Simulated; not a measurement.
# Sb2Be2Na2, PBE: a self-consistent calculation at fixed positions

Program: an electronic-structure code (development build), plane waves with its own PAW datasets. The cell matches entry 7221254 of the Crystallography Open Database, at 1.012 times its volume per atom.

## Input

Lengths are in Å, energies in eV and positions fractional. Keys for the starting density, mixing and convergence are left out.

```yaml
crystal:
  lattice:
    - [4.159812, 0.0, 0.0]
    - [-2.079906, 3.602504, 0.0]
    - [0.0, 0.0, 9.355563]
  atoms:
    - { symbol: Sb, position: [0.3333, 0.6667, 0.25] }
    - { symbol: Sb, position: [0.6666, 0.3333, 0.75] }
    - { symbol: Be, position: [0.3333, 0.6667, 0.75] }
    - { symbol: Be, position: [0.6666, 0.3333, 0.25] }
    - { symbol: Na, position: [0.0, 0.0, 0.0] }
    - { symbol: Na, position: [0.0, 0.0, 0.5] }
kpoints:
  mp_grid: { grid: [5, 5, 2], shift: [0.0, 0.0, 0.0] }
magnetization:
  spin_polarized: false
scf:
  occupations: { method: methfessel_paxton, width: 0.1481 }
  lower_state_search: "off"
hamiltonian:
  pseudopotentials: { kind: paw }
  xc: pbe
basis:
  ecutwfc: 420
```

## Result

- Free energy: -16128.3827 eV per cell, -2688.0638 eV per atom (its zero depends on the PAW datasets)
- Energy extrapolated to zero smearing: -16128.3827 eV per cell
- Valence electrons: 52
- k-points at the start of the run: 18
- Spin: not polarised

Electrons near each atom are the smooth valence density's integral over a sphere (radii in Å: Sb 1.40, Be 1.31, Na 1.40). The spheres may overlap, only waves up to 11 Å⁻¹ are summed, and the values aren't ionic charges.

| Atom | Electrons |
|---|---|
| Sb 1 | 13.31 |
| Sb 2 | 13.31 |
| Be 3 | 1.84 |
| Be 4 | 1.84 |
| Na 5 | 8.22 |
| Na 6 | 8.22 |

Long-wave Fourier components of the smooth valence density, as its integral over the cell times exp(-iG·r), in electrons:

| h k l | d, Å | Re | Im |
|---|---|---|---|
| 0 0 2 | 4.678 | -10.8 | 0.00 |
| 0 1 0 | 3.603 | 3.12 | 0.00 |
| 1 0 0 | 3.603 | 3.11 | 0.00 |
| 1 -1 0 | 3.603 | 3.11 | 0.00 |
| 0 1 1 | 3.362 | 15.7 | 0.00 |
| 0 1 -1 | 3.362 | -15.7 | 0.00 |
| 1 0 1 | 3.362 | -15.7 | 0.00 |
| 1 0 -1 | 3.362 | 15.7 | 0.00 |
| 1 -1 1 | 3.362 | 15.7 | 0.00 |
| 1 -1 -1 | 3.362 | -15.7 | 0.00 |
| 0 1 2 | 2.854 | 22.0 | 0.00 |
| 0 1 -2 | 2.854 | 22.0 | 0.00 |
| 1 0 2 | 2.854 | 22.0 | 0.00 |
| 1 0 -2 | 2.854 | 22.0 | 0.00 |

This state isn't known to be the ground state.
